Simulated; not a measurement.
# Na4Sb2, a composed functional: a self-consistent calculation at fixed positions

Program: an electronic-structure code (development build), plane waves with its own PAW datasets. The cell is a known structure type with other elements put in, at an estimated volume. It was generated, and needn't be a real material.

## Input

Lengths are in Å, energies in eV and positions fractional. Keys for the starting density, mixing and convergence are left out.

```yaml
crystal:
  lattice:
    - [0.0, 4.205637, 0.0]
    - [4.205637, 0.0, 0.0]
    - [2.102818, 2.102818, -8.191692]
  atoms:
    - { symbol: Na, position: [0.5, 0.0, 0.0] }
    - { symbol: Na, position: [0.0, 0.5, 0.0] }
    - { symbol: Na, position: [0.1791, 0.1791, 0.6418] }
    - { symbol: Na, position: [0.8209, 0.8209, 0.3582] }
    - { symbol: Sb, position: [0.36209, 0.36209, 0.27582] }
    - { symbol: Sb, position: [0.63791, 0.63791, 0.72418] }
kpoints:
  mp_grid: { grid: [5, 5, 3], shift: [0.0, 0.0, 0.5] }
magnetization:
  spin_polarized: false
scf:
  occupations: { method: fermi_dirac }
  lower_state_search: "off"
hamiltonian:
  pseudopotentials: { kind: paw }
  xc: { exchange: { slater: 0.53, b88: 0.47 }, correlation: vwn5 }
basis:
  ecutwfc: 420
```

## Result

- Free energy: -18817.4184 eV per cell, -3136.2364 eV per atom (its zero depends on the PAW datasets)
- Energy extrapolated to zero smearing: -18817.3764 eV per cell
- Valence electrons: 66
- k-points at the start of the run: 24
- Spin: not polarised

Electrons near each atom are the smooth valence density's integral over a sphere (radii in Å: Na 1.40, Sb 1.40). The spheres may overlap, only waves up to 11 Å⁻¹ are summed, and the values aren't ionic charges.

| Atom | Electrons |
|---|---|
| Na 1 | 8.40 |
| Na 2 | 8.40 |
| Na 3 | 8.38 |
| Na 4 | 8.38 |
| Sb 5 | 13.18 |
| Sb 6 | 13.18 |

Long-wave Fourier components of the smooth valence density, as its integral over the cell times exp(-iG·r), in electrons:

| h k l | d, Å | Re | Im |
|---|---|---|---|
| 0 0 1 | 8.192 | 1.74 | 0.00 |
| 0 0 2 | 4.096 | -9.43 | 0.00 |
| 0 1 1 | 4.074 | -8.10 | 0.00 |
| 1 0 1 | 4.074 | -8.10 | 0.00 |
| 0 1 0 | 4.074 | -8.10 | 0.00 |
| 1 0 0 | 4.074 | -8.10 | 0.00 |
| 0 1 2 | 3.332 | 2.98 | 0.00 |
| 0 1 -1 | 3.332 | 2.98 | 0.00 |
| 1 0 2 | 3.332 | 2.98 | 0.00 |
| 1 0 -1 | 3.332 | 2.98 | 0.00 |
| 1 1 1 | 2.974 | 17.6 | 0.00 |
| 1 -1 0 | 2.974 | 17.6 | 0.00 |
| 1 1 0 | 2.795 | -23.8 | 0.00 |
| 1 1 2 | 2.795 | -23.8 | 0.00 |

This state isn't known to be the ground state.
